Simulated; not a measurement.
# Pd3Cd3Pr3, PBE: a self-consistent calculation at fixed positions

Program: an electronic-structure code (development build), plane waves with its own PAW datasets. The cell is strained, with displaced atoms. It was generated, and needn't be a real material.

## Input

Lengths are in Å, energies in eV and positions fractional. Keys for the starting density, mixing and convergence are left out.

```yaml
crystal:
  lattice:
    - [7.779135, -0.161624, 0.005029]
    - [-4.029538, 6.686028, -0.002449]
    - [0.002644, 4.0e-05, 4.054045]
  atoms:
    - { symbol: Pd, position: [0.348176, 0.672471, 0.929009] }
    - { symbol: Pd, position: [0.604686, 0.287416, 0.923102] }
    - { symbol: Cd, position: [0.281059, 0.999052, 0.993964] }
    - { symbol: Cd, position: [0.749677, 0.71157, 0.954409] }
    - { symbol: Cd, position: [0.033291, 0.295355, 0.05408] }
    - { symbol: Pd, position: [0.997168, 0.034384, 0.498053] }
    - { symbol: Pr, position: [0.553111, 0.973523, 0.488265] }
    - { symbol: Pr, position: [0.394576, 0.416405, 0.532688] }
    - { symbol: Pr, position: [0.001416, 0.580116, 0.460864] }
kpoints:
  mp_grid: { grid: [3, 3, 5], shift: [0.0, 0.0, 0.5] }
magnetization:
  spin_polarized: false
scf:
  occupations: { method: fermi_dirac }
  lower_state_search: "off"
hamiltonian:
  pseudopotentials: { kind: paw }
  xc: pbe
basis:
  ecutwfc: 420
```

## Result

- Free energy: -66487.2970 eV per cell, -7387.4774 eV per atom (its zero depends on the PAW datasets)
- Energy extrapolated to zero smearing: -66486.6102 eV per cell
- Valence electrons: 153
- k-points at the start of the run: 23
- Spin: not polarised

Electrons near each atom are the smooth valence density's integral over a sphere (radii in Å: Pd 1.40, Cd 1.40, Pr 1.40). The spheres may overlap, only waves up to 11 Å⁻¹ are summed, and the values aren't ionic charges.

| Atom | Electrons |
|---|---|
| Pd 1 | 17.47 |
| Pd 2 | 17.47 |
| Cd 3 | 19.03 |
| Cd 4 | 18.81 |
| Cd 5 | 18.94 |
| Pd 6 | 17.21 |
| Pr 7 | 10.51 |
| Pr 8 | 10.51 |
| Pr 9 | 10.41 |

Long-wave Fourier components of the smooth valence density, as its integral over the cell times exp(-iG·r), in electrons:

| h k l | d, Å | Re | Im |
|---|---|---|---|
| 1 -1 0 | 6.825 | 6.39 | 1.01 |
| 0 1 0 | 6.601 | 5.27 | -3.10 |
| 1 0 0 | 6.579 | 0.43 | -9.65 |
| 0 0 1 | 4.054 | 33.9 | 11.4 |
| 1 -2 0 | 3.900 | 5.92 | -17.5 |
| 2 -1 0 | 3.887 | 23.7 | 30.0 |
| 1 1 0 | 3.763 | 1.38 | -16.6 |
| 1 -1 1 | 3.487 | -1.50 | -5.62 |
| 1 -1 -1 | 3.484 | -14.0 | -10.4 |
| 0 1 1 | 3.455 | -14.9 | -1.98 |
| 0 1 -1 | 3.454 | -2.26 | 4.98 |
| 1 0 1 | 3.453 | -15.8 | -19.3 |
| 1 0 -1 | 3.450 | -10.3 | 11.3 |
| 2 -2 0 | 3.413 | -6.02 | 3.61 |

This state isn't known to be the ground state.
